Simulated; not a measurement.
# Ir3Rb6F18, r2SCAN: a self-consistent calculation at fixed positions

Program: an electronic-structure code (development build), plane waves with its own PAW datasets. The cell is a slab in vacuum. It was generated, and needn't be a real material.

## Input

Lengths are in Å, energies in eV and positions fractional. Keys for the starting density, mixing and convergence are left out.

```yaml
crystal:
  lattice:
    - [4.86389, 0.0, 0.0]
    - [-0.098292, -6.063121, 0.0]
    - [0.0, 0.0, 27.279045]
  atoms:
    - { symbol: Ir, position: [0.514693, 0.519376, 0.180268] }
    - { symbol: Ir, position: [0.529448, 0.016147, 0.370149] }
    - { symbol: Ir, position: [0.54265, 0.484651, 0.560365] }
    - { symbol: Rb, position: [0.208013, 0.010246, 0.113984] }
    - { symbol: Rb, position: [0.226696, 0.528097, 0.307249] }
    - { symbol: Rb, position: [0.282219, 0.986045, 0.500467] }
    - { symbol: Rb, position: [0.807386, 0.533988, 0.048026] }
    - { symbol: Rb, position: [0.846816, 0.018131, 0.242011] }
    - { symbol: Rb, position: [0.847332, 0.523639, 0.436252] }
    - { symbol: F, position: [0.291133, 0.797355, 0.013911] }
    - { symbol: F, position: [0.282684, 0.285834, 0.206581] }
    - { symbol: F, position: [0.308519, 0.794522, 0.402398] }
    - { symbol: F, position: [0.307314, 0.253637, 0.013151] }
    - { symbol: F, position: [0.318393, 0.748379, 0.204088] }
    - { symbol: F, position: [0.297702, 0.252068, 0.399325] }
    - { symbol: F, position: [0.306905, 0.547763, 0.119262] }
    - { symbol: F, position: [0.309321, 0.989135, 0.307239] }
    - { symbol: F, position: [0.347329, 0.501612, 0.505733] }
    - { symbol: F, position: [0.732657, 0.289365, 0.144899] }
    - { symbol: F, position: [0.752394, 0.775464, 0.337521] }
    - { symbol: F, position: [0.777412, 0.272696, 0.527839] }
    - { symbol: F, position: [0.737518, 0.75798, 0.146954] }
    - { symbol: F, position: [0.77552, 0.256057, 0.338037] }
    - { symbol: F, position: [0.769135, 0.752866, 0.529133] }
    - { symbol: F, position: [0.729247, 0.040856, 0.04606] }
    - { symbol: F, position: [0.750996, 0.52203, 0.233949] }
    - { symbol: F, position: [0.738562, 0.018789, 0.427649] }
kpoints:
  mp_grid: { grid: [4, 3, 1], shift: [0.5, 0.0, 0.0] }
magnetization:
  spin_polarized: false
scf:
  occupations: { method: fermi_dirac }
  lower_state_search: "off"
hamiltonian:
  pseudopotentials: { kind: paw }
  xc: r2scan
basis:
  ecutwfc: 500
```

## Result

- Free energy: -70088.9959 eV per cell, -2595.8887 eV per atom (its zero depends on the PAW datasets)
- Energy extrapolated to zero smearing: -70088.4880 eV per cell
- Valence electrons: 231
- k-points at the start of the run: 6
- Spin: not polarised

Electrons near each atom are the smooth valence density's integral over a sphere (radii in Å: Ir 1.40, Rb 1.40, F 0.96). The spheres may overlap, only waves up to 11 Å⁻¹ are summed, and the values aren't ionic charges.

| Atom | Electrons |
|---|---|
| Ir 1 | 16.66 |
| Ir 2 | 16.28 |
| Ir 3 | 16.15 |
| Rb 4 | 7.45 |
| Rb 5 | 7.45 |
| Rb 6 | 7.45 |
| Rb 7 | 7.44 |
| Rb 8 | 7.45 |
| Rb 9 | 7.45 |
| F 10 | 6.46 |
| F 11 | 6.74 |
| F 12 | 6.75 |
| F 13 | 6.44 |
| F 14 | 6.80 |
| F 15 | 6.71 |
| F 16 | 6.71 |
| F 17 | 6.71 |
| F 18 | 6.83 |
| F 19 | 6.69 |
| F 20 | 6.70 |
| F 21 | 6.71 |
| F 22 | 6.70 |
| F 23 | 6.69 |
| F 24 | 6.67 |
| F 25 | 6.48 |
| F 26 | 6.77 |
| F 27 | 6.78 |

Long-wave Fourier components of the smooth valence density, as its integral over the cell times exp(-iG·r), in electrons:

| h k l | d, Å | Re | Im |
|---|---|---|---|
| 0 0 1 | 27.279 | -33.7 | -117 |
| 0 0 2 | 13.639 | 23.4 | -14.7 |
| 0 0 3 | 9.093 | -21.8 | -14.2 |
| 0 0 4 | 6.820 | 0.88 | -12.5 |
| 0 1 0 | 6.063 | -13.0 | 2.70 |
| 0 1 1 | 5.919 | 1.05 | -0.54 |
| 0 1 -1 | 5.919 | -6.39 | 5.50 |
| 0 1 2 | 5.540 | 3.42 | 36.7 |
| 0 1 -2 | 5.540 | -2.66 | -42.5 |
| 0 0 5 | 5.456 | 22.5 | 34.5 |
| 0 1 3 | 5.045 | 37.1 | -32.6 |
| 0 1 -3 | 5.045 | 37.6 | 24.1 |
| 1 0 0 | 4.863 | -48.2 | 8.83 |
| 1 0 1 | 4.788 | 15.3 | 6.96 |

This state isn't known to be the ground state.
